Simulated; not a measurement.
# LaCsNb2O7, PBE +U: a self-consistent calculation at fixed positions

Program: an electronic-structure code (development build), plane waves with its own PAW datasets. The cell is strained, with displaced atoms. It was generated, and needn't be a real material.

## Input

Lengths are in Å, energies in eV and positions fractional. Keys for the starting density, mixing and convergence are left out.

```yaml
crystal:
  lattice:
    - [3.978074, -0.001216, 0.00246]
    - [-0.001216, 3.956197, 0.01036]
    - [0.007025, 0.029585, 11.260697]
  atoms:
    - { symbol: La, position: [0.008558, 0.004716, 0.000964] }
    - { symbol: Cs, position: [0.008542, 0.993886, 0.495181] }
    - { symbol: Nb, position: [0.504237, 0.518688, 0.205521] }
    - { symbol: Nb, position: [0.5077, 0.490456, 0.809462] }
    - { symbol: O, position: [0.009028, 0.529529, 0.1589] }
    - { symbol: O, position: [0.514953, 0.014581, 0.154793] }
    - { symbol: O, position: [0.011257, 0.508544, 0.83002] }
    - { symbol: O, position: [0.474522, 0.008193, 0.844543] }
    - { symbol: O, position: [0.526667, 0.49793, 0.360903] }
    - { symbol: O, position: [0.473217, 0.509987, 0.637701] }
    - { symbol: O, position: [0.500852, 0.50076, 0.005079] }
kpoints:
  mp_grid: { grid: [5, 5, 2], shift: [0.5, 0.5, 0.0] }
magnetization:
  spin_polarized: false
scf:
  occupations: { method: fermi_dirac, width: 0.0184 }
  lower_state_search: "off"
hamiltonian:
  pseudopotentials: { kind: paw }
  xc: pbe
  hubbard:
    projectors: all-electron-ortho-atomic
    sites: [{ species: Nb, l: d, u_eff: 3.42 }]
basis:
  ecutwfc: 420
```

## Result

- Free energy: -25003.4544 eV per cell, -2273.0413 eV per atom (its zero depends on the PAW datasets)
- Energy extrapolated to zero smearing: -25003.4544 eV per cell
- Valence electrons: 88
- k-points at the start of the run: 26
- Spin: not polarised

Electrons near each atom are the smooth valence density's integral over a sphere (radii in Å: La 1.40, Cs 1.40, Nb 1.40, O 0.95). The spheres may overlap, only waves up to 11 Å⁻¹ are summed, and the values aren't ionic charges.

| Atom | Electrons |
|---|---|
| La 1 | 8.11 |
| Cs 2 | 6.69 |
| Nb 3 | 12.00 |
| Nb 4 | 11.79 |
| O 5 | 5.75 |
| O 6 | 5.75 |
| O 7 | 5.78 |
| O 8 | 5.79 |
| O 9 | 5.75 |
| O 10 | 5.59 |
| O 11 | 5.69 |

Eigenvalues of the Hubbard occupation matrices (for one spin):

- Nb 3 4d: 0.20 0.30 0.31 0.32 0.38
- Nb 4 4d: 0.22 0.30 0.30 0.33 0.37

Long-wave Fourier components of the smooth valence density, as the integral over the cell of the density times exp(-iG·r), in electrons:

| h k l | d, Å | Re | Im |
|---|---|---|---|
| 0 0 1 | 11.261 | 20.6 | -0.61 |
| 0 0 2 | 5.630 | -7.66 | 0.94 |
| 1 0 0 | 3.978 | -21.8 | -0.93 |
| 0 1 0 | 3.956 | -21.8 | 1.26 |
| 0 0 3 | 3.753 | -18.1 | -0.09 |
| 1 0 1 | 3.752 | -0.77 | 0.11 |
| 1 0 -1 | 3.749 | -5.39 | -0.80 |
| 0 1 1 | 3.739 | -0.49 | -0.18 |
| 0 1 -1 | 3.726 | -3.39 | -0.14 |
| 1 0 2 | 3.251 | 14.5 | -1.23 |
| 1 0 -2 | 3.247 | 15.6 | 0.41 |
| 0 1 2 | 3.245 | 18.5 | -1.00 |
| 0 1 -2 | 3.229 | 15.4 | -0.32 |
| 0 0 4 | 2.815 | -5.55 | -1.69 |

This state isn't known to be the ground state.
